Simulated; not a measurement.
# Zn2Te2N4H8, PBEsol: a self-consistent calculation at fixed positions

Program: an electronic-structure code (development build), plane waves with its own PAW datasets. The cell comes from a database entry, at a slightly scaled volume.

## Input

Lengths are in Å, energies in eV and positions fractional. Keys for the starting density, mixing and convergence are left out.

```yaml
crystal:
  lattice:
    - [4.224463, 0.0, 0.0]
    - [0.0, 6.909401, 0.0]
    - [-1.133998, 0.0, 7.218487]
  atoms:
    - { symbol: Zn, position: [0.7668, 0.9555, 0.5505] }
    - { symbol: Zn, position: [0.2332, 0.4555, 0.4495] }
    - { symbol: Te, position: [0.78305, 0.3284, 0.62736] }
    - { symbol: Te, position: [0.21695, 0.8284, 0.37264] }
    - { symbol: "N", position: [0.831, 0.836, 0.8168] }
    - { symbol: "N", position: [0.169, 0.336, 0.1832] }
    - { symbol: H, position: [0.812, 0.689093, 0.805491] }
    - { symbol: H, position: [0.188, 0.189093, 0.194509] }
    - { symbol: H, position: [0.057964, 0.866337, 0.880531] }
    - { symbol: H, position: [0.942036, 0.366337, 0.119469] }
    - { symbol: "N", position: [0.606, 0.904, 0.9323] }
    - { symbol: "N", position: [0.394, 0.404, 0.0677] }
    - { symbol: H, position: [0.602, 0.0404, 0.9186] }
    - { symbol: H, position: [0.398, 0.5404, 0.0814] }
    - { symbol: H, position: [0.7532, 0.8815, 0.0581] }
    - { symbol: H, position: [0.2468, 0.3815, 0.9419] }
kpoints:
  mp_grid: { grid: [4, 3, 3], shift: [0.5, 0.0, 0.5] }
magnetization:
  spin_polarized: false
scf:
  occupations: { method: fermi_dirac }
  lower_state_search: "off"
hamiltonian:
  pseudopotentials: { kind: paw }
  xc: pbesol
basis:
  ecutwfc: 420
```

## Result

- Free energy: -22007.0168 eV per cell, -1375.4385 eV per atom (its zero depends on the PAW datasets)
- Energy extrapolated to zero smearing: -22007.0168 eV per cell
- Valence electrons: 84
- k-points at the start of the run: 12
- Spin: not polarised

Electrons near each atom are the smooth valence density's integral over a sphere (radii in Å: Zn 1.40, Te 1.40, N 1.02, H 0.66). The spheres may overlap, only waves up to 11 Å⁻¹ are summed, and the values aren't ionic charges.

| Atom | Electrons |
|---|---|
| Zn 1 | 11.35 |
| Zn 2 | 11.35 |
| Te 3 | 14.24 |
| Te 4 | 14.24 |
| N 5 | 5.51 |
| N 6 | 5.51 |
| H 7 | 0.95 |
| H 8 | 0.95 |
| H 9 | 0.95 |
| H 10 | 0.95 |
| N 11 | 5.52 |
| N 12 | 5.52 |
| H 13 | 1.11 |
| H 14 | 1.11 |
| H 15 | 0.93 |
| H 16 | 0.93 |

Long-wave Fourier components of the smooth valence density, as its integral over the cell times exp(-iG·r), in electrons:

| h k l | d, Å | Re | Im |
|---|---|---|---|
| 0 0 1 | 7.218 | -23.9 | 0.00 |
| 0 1 1 | 4.991 | 4.23 | 4.89 |
| 0 1 -1 | 4.991 | -4.23 | -4.89 |
| 1 0 0 | 4.173 | 5.15 | 0.00 |
| 1 0 -1 | 3.884 | 21.6 | 0.00 |
| 0 0 2 | 3.609 | 15.0 | 0.00 |
| 1 1 0 | 3.572 | 4.01 | 15.7 |
| 1 -1 0 | 3.572 | -4.01 | 15.7 |
| 0 2 0 | 3.455 | 2.90 | 41.9 |
| 1 0 1 | 3.392 | -37.1 | 0.00 |
| 1 1 -1 | 3.385 | -13.0 | -2.46 |
| 1 -1 -1 | 3.385 | 13.0 | -2.46 |
| 0 1 2 | 3.199 | -22.9 | 7.42 |
| 0 1 -2 | 3.199 | 22.9 | -7.42 |

This state isn't known to be the ground state.
